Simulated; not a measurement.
# Rb2Cu6S4, a composed functional: a self-consistent calculation at fixed positions

Program: an electronic-structure code (development build), plane waves with its own PAW datasets. The cell matches entry 8100809 of the Crystallography Open Database, at 0.997 times its volume per atom.

## Input

Lengths are in Å, energies in eV and positions fractional. Keys for the starting density, mixing and convergence are left out.

```yaml
crystal:
  lattice:
    - [7.39884713, 1.96846395, 0.0]
    - [7.39884713, -1.96846395, 0.0]
    - [3.16104043, 0.0, -7.73433013]
  atoms:
    - { symbol: Rb, position: [0.1354, 0.1354, 0.9574] }
    - { symbol: Rb, position: [0.8646, 0.8646, 0.0426] }
    - { symbol: Cu, position: [0.5942, 0.5942, 0.3623] }
    - { symbol: Cu, position: [0.4058, 0.4058, 0.6377] }
    - { symbol: Cu, position: [0.689, 0.689, 0.5705] }
    - { symbol: Cu, position: [0.311, 0.311, 0.4295] }
    - { symbol: Cu, position: [0.0609, 0.0609, 0.5968] }
    - { symbol: Cu, position: [0.9391, 0.9391, 0.4032] }
    - { symbol: S, position: [0.477, 0.477, 0.2485] }
    - { symbol: S, position: [0.523, 0.523, 0.7515] }
    - { symbol: S, position: [0.1921, 0.1921, 0.3247] }
    - { symbol: S, position: [0.8079, 0.8079, 0.6753] }
kpoints:
  mp_grid: { grid: [5, 5, 3], shift: [0.5, 0.5, 0.5] }
magnetization:
  spin_polarized: false
scf:
  occupations: { method: fermi_dirac, width: 0.0263 }
  lower_state_search: "off"
hamiltonian:
  pseudopotentials: { kind: paw }
  xc: { exchange: { b88: 0.25, rpw86: 0.75 }, correlation: pbe }
basis:
  ecutwfc: 420
```

## Result

- Free energy: -50147.2756 eV per cell, -4178.9396 eV per atom (its zero depends on the PAW datasets)
- Energy extrapolated to zero smearing: -50147.2756 eV per cell
- Valence electrons: 156
- k-points at the start of the run: 24
- Spin: not polarised

Electrons near each atom are the smooth valence density's integral over a sphere (radii in Å: Rb 1.40, Cu 1.40, S 1.32). The spheres may overlap, only waves up to 11 Å⁻¹ are summed, and the values aren't ionic charges.

| Atom | Electrons |
|---|---|
| Rb 1 | 7.49 |
| Rb 2 | 7.49 |
| Cu 3 | 18.65 |
| Cu 4 | 18.65 |
| Cu 5 | 18.67 |
| Cu 6 | 18.67 |
| Cu 7 | 18.73 |
| Cu 8 | 18.73 |
| S 9 | 5.49 |
| S 10 | 5.49 |
| S 11 | 5.44 |
| S 12 | 5.44 |

Long-wave Fourier components of the smooth valence density, as its integral over the cell times exp(-iG·r), in electrons:

| h k l | d, Å | Re | Im |
|---|---|---|---|
| 0 0 1 | 7.734 | -75.8 | 0.00 |
| 1 1 0 | 6.849 | 13.9 | 0.00 |
| 1 1 1 | 6.489 | -4.58 | 0.00 |
| 1 1 -1 | 4.372 | -4.90 | 0.00 |
| 1 1 2 | 4.096 | -12.8 | 0.00 |
| 0 0 2 | 3.867 | 23.6 | 0.00 |
| 0 1 0 | 3.784 | -6.39 | 0.00 |
| 1 0 0 | 3.784 | -6.39 | 0.00 |
| 2 2 1 | 3.691 | -0.44 | 0.00 |
| 0 1 1 | 3.548 | 11.7 | 0.00 |
| 1 0 1 | 3.548 | 11.7 | 0.00 |
| 2 2 0 | 3.425 | -22.7 | 0.00 |
| 0 1 -1 | 3.267 | 5.07 | 0.00 |
| 1 0 -1 | 3.267 | 5.07 | 0.00 |

This state isn't known to be the ground state.
